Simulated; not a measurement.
# SrCrHGa, LDA with spin-orbit coupling: a self-consistent calculation at fixed positions

Program: an electronic-structure code (development build), plane waves with its own PAW datasets. The cell is a known structure type with other elements put in, at an estimated volume. It was generated, and needn't be a real material.

## Input

Lengths are in Å, energies in eV and positions fractional. Keys for the starting density, mixing and convergence are left out.

```yaml
crystal:
  lattice:
    - [4.191644, 0.0, 0.0]
    - [-2.095822, 3.630074, 0.0]
    - [0.0, 0.0, 4.853925]
  atoms:
    - { symbol: Sr, position: [0.0, 0.0, 0.0] }
    - { symbol: Cr, position: [0.3333, 0.6667, 0.4521], spin: 3, spin_axis: [1.0, 0.0, 0.0] }
    - { symbol: H, position: [0.6667, 0.3333, 0.9366] }
    - { symbol: Ga, position: [0.6667, 0.3333, 0.6006] }
kpoints:
  mp_grid: { grid: [5, 5, 4], shift: [0.0, 0.0, 0.0] }
magnetization:
  noncollinear: true
  spin_orbit: true
scf:
  occupations: { method: cold, width: 0.0228 }
hamiltonian:
  pseudopotentials: { kind: paw_fr }
  xc: lda
basis:
  ecutwfc: 420
```

## Result

- Free energy: -10489.1958 eV per cell, -2622.2989 eV per atom (its zero depends on the PAW datasets)
- Energy extrapolated to zero smearing: -10489.1957 eV per cell
- Valence electrons: 38
- k-points at the start of the run: 100
- Spin: spinor wavefunctions
- Total spin moment of the cell: about (3.8, 0.0, 0.0) μB

Electrons near each atom are the smooth valence density's integral over a sphere (radii in Å: Sr 1.40, Cr 1.40, H 0.66, Ga 1.40). The spheres may overlap, only waves up to 11 Å⁻¹ are summed, and the values aren't ionic charges. The spin moments are the program's own, under a smooth weight round each atom that overlaps its neighbours', so an atom can show some of a neighbour's spin and they needn't add up to the total.

| Atom | Electrons | Spin moment (x, y, z), μB |
|---|---|---|
| Sr 1 | 8.14 | 0.04, 0.00, 0.00 |
| Cr 2 | 13.18 | 3.07, 0.00, 0.00 |
| H 3 | 0.67 | 0.00, 0.00, 0.00 |
| Ga 4 | 12.41 | -0.01, 0.00, 0.00 |

Long-wave Fourier components of the smooth valence density, as its integral over the cell times exp(-iG·r), in electrons:

| h k l | d, Å | Re | Im |
|---|---|---|---|
| 0 0 1 | 4.854 | -12.5 | 3.49 |
| 0 1 0 | 3.630 | -4.96 | -0.32 |
| 1 0 0 | 3.630 | -4.96 | 0.32 |
| 1 -1 0 | 3.630 | -4.97 | -0.32 |
| 0 1 1 | 2.907 | 19.2 | -3.31 |
| 0 1 -1 | 2.907 | 5.00 | -0.50 |
| 1 0 1 | 2.907 | 5.00 | 0.50 |
| 1 0 -1 | 2.907 | 19.2 | 3.31 |
| 1 -1 1 | 2.907 | 19.2 | -3.31 |
| 1 -1 -1 | 2.907 | 5.01 | -0.50 |
| 0 0 2 | 2.427 | 13.0 | -2.66 |
| 1 1 0 | 2.096 | 17.2 | 0.00 |
| 1 -2 0 | 2.096 | 17.2 | 0.00 |
| 2 -1 0 | 2.096 | 17.2 | 0.00 |

This state isn't known to be the ground state.
